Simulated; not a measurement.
# Hg4Sb8As24, r2SCAN: a self-consistent calculation at fixed positions

Program: an electronic-structure code (development build), plane waves with its own PAW datasets. The cell is a slab in vacuum. It was generated, and needn't be a real material.

## Input

Lengths are in Å, energies in eV and positions fractional. Keys for the starting density, mixing and convergence are left out.

```yaml
crystal:
  lattice:
    - [6.079649, 0.0, 0.0]
    - [3.117419, -5.338491, 0.0]
    - [0.0, 0.0, 36.416565]
  atoms:
    - { symbol: Hg, position: [0.98676, 0.003829, 0.028322] }
    - { symbol: Hg, position: [0.979072, 0.99278, 0.200133] }
    - { symbol: Hg, position: [0.000987, 0.970932, 0.36921] }
    - { symbol: Hg, position: [0.988187, 0.944458, 0.542312] }
    - { symbol: Sb, position: [0.328088, 0.309185, 0.110151] }
    - { symbol: Sb, position: [0.323973, 0.296881, 0.282979] }
    - { symbol: Sb, position: [0.317197, 0.303888, 0.455906] }
    - { symbol: Sb, position: [0.333048, 0.2779, 0.625917] }
    - { symbol: Sb, position: [0.645347, 0.652651, 0.110615] }
    - { symbol: Sb, position: [0.637685, 0.661808, 0.281116] }
    - { symbol: Sb, position: [0.647559, 0.63695, 0.453217] }
    - { symbol: Sb, position: [0.638595, 0.621559, 0.627483] }
    - { symbol: As, position: [0.616767, 0.364764, 0.077397] }
    - { symbol: As, position: [0.590192, 0.366787, 0.248929] }
    - { symbol: As, position: [0.629381, 0.337277, 0.420929] }
    - { symbol: As, position: [0.604719, 0.325109, 0.59258] }
    - { symbol: As, position: [0.363859, 0.003784, 0.076272] }
    - { symbol: As, position: [0.365489, 0.976276, 0.248861] }
    - { symbol: As, position: [0.359227, 0.969657, 0.419765] }
    - { symbol: As, position: [0.353108, 0.961454, 0.592933] }
    - { symbol: As, position: [0.999398, 0.613577, 0.074381] }
    - { symbol: As, position: [0.995937, 0.592522, 0.249998] }
    - { symbol: As, position: [0.97895, 0.589612, 0.419003] }
    - { symbol: As, position: [0.965153, 0.583136, 0.589048] }
    - { symbol: As, position: [0.624427, 0.975438, 0.146718] }
    - { symbol: As, position: [0.584256, 0.000694, 0.322003] }
    - { symbol: As, position: [0.621125, 0.951578, 0.489896] }
    - { symbol: As, position: [0.589967, 0.955263, 0.661514] }
    - { symbol: As, position: [0.36833, 0.609653, 0.149035] }
    - { symbol: As, position: [0.358836, 0.583892, 0.320372] }
    - { symbol: As, position: [0.37569, 0.583247, 0.491021] }
    - { symbol: As, position: [0.337157, 0.574707, 0.664946] }
    - { symbol: As, position: [0.988799, 0.367735, 0.144474] }
    - { symbol: As, position: [0.989789, 0.354981, 0.320478] }
    - { symbol: As, position: [0.964377, 0.345193, 0.491019] }
    - { symbol: As, position: [0.96391, 0.332184, 0.664281] }
kpoints:
  mp_grid: { grid: [4, 4, 1], shift: [0.0, 0.0, 0.0] }
magnetization:
  spin_polarized: false
scf:
  occupations: { method: fermi_dirac, width: 0.0192 }
  lower_state_search: "off"
hamiltonian:
  pseudopotentials: { kind: paw }
  xc: r2scan
basis:
  ecutwfc: 500
```

## Result

- Free energy: -223984.9670 eV per cell, -6221.8046 eV per atom (its zero depends on the PAW datasets)
- Energy extrapolated to zero smearing: -223984.9506 eV per cell
- Valence electrons: 560
- k-points at the start of the run: 10
- Spin: not polarised

Electrons near each atom are the smooth valence density's integral over a sphere (radii in Å: Hg 1.40, Sb 1.40, As 1.40). The spheres may overlap, only waves up to 11 Å⁻¹ are summed, and the values aren't ionic charges.

| Atom | Electrons |
|---|---|
| Hg 1 | 18.49 |
| Hg 2 | 18.48 |
| Hg 3 | 18.50 |
| Hg 4 | 18.49 |
| Sb 5 | 14.30 |
| Sb 6 | 14.47 |
| Sb 7 | 14.04 |
| Sb 8 | 14.28 |
| Sb 9 | 14.22 |
| Sb 10 | 14.15 |
| Sb 11 | 14.40 |
| Sb 12 | 14.17 |
| As 13 | 14.53 |
| As 14 | 14.50 |
| As 15 | 14.41 |
| As 16 | 14.55 |
| As 17 | 14.57 |
| As 18 | 14.71 |
| As 19 | 14.42 |
| As 20 | 14.47 |
| As 21 | 14.27 |
| As 22 | 14.49 |
| As 23 | 14.43 |
| As 24 | 14.23 |
| As 25 | 14.32 |
| As 26 | 14.38 |
| As 27 | 14.36 |
| As 28 | 14.47 |
| As 29 | 14.28 |
| As 30 | 14.26 |
| As 31 | 14.41 |
| As 32 | 14.22 |
| As 33 | 14.43 |
| As 34 | 14.25 |
| As 35 | 14.30 |
| As 36 | 14.16 |

Long-wave Fourier components of the smooth valence density, as its integral over the cell times exp(-iG·r), in electrons:

| h k l | d, Å | Re | Im |
|---|---|---|---|
| 0 0 1 | 36.417 | -137 | -170 |
| 0 0 2 | 18.208 | 27.1 | -122 |
| 0 0 3 | 12.139 | 18.9 | -11.3 |
| 0 0 4 | 9.104 | -58.5 | -24.3 |
| 0 0 5 | 7.283 | -47.6 | -99.9 |
| 0 0 6 | 6.069 | -21.4 | 98.2 |
| 0 1 0 | 5.338 | -23.2 | -10.4 |
| 1 1 0 | 5.316 | -23.2 | -10.8 |
| 0 1 1 | 5.282 | 17.9 | 1.56 |
| 0 1 -1 | 5.282 | 19.5 | 0.53 |
| 1 1 1 | 5.260 | 18.9 | 8.98 |
| 1 1 -1 | 5.260 | 15.9 | 4.06 |
| 1 0 0 | 5.250 | -29.1 | -3.19 |
| 0 0 7 | 5.202 | 2.01 | -10.3 |

This state isn't known to be the ground state.
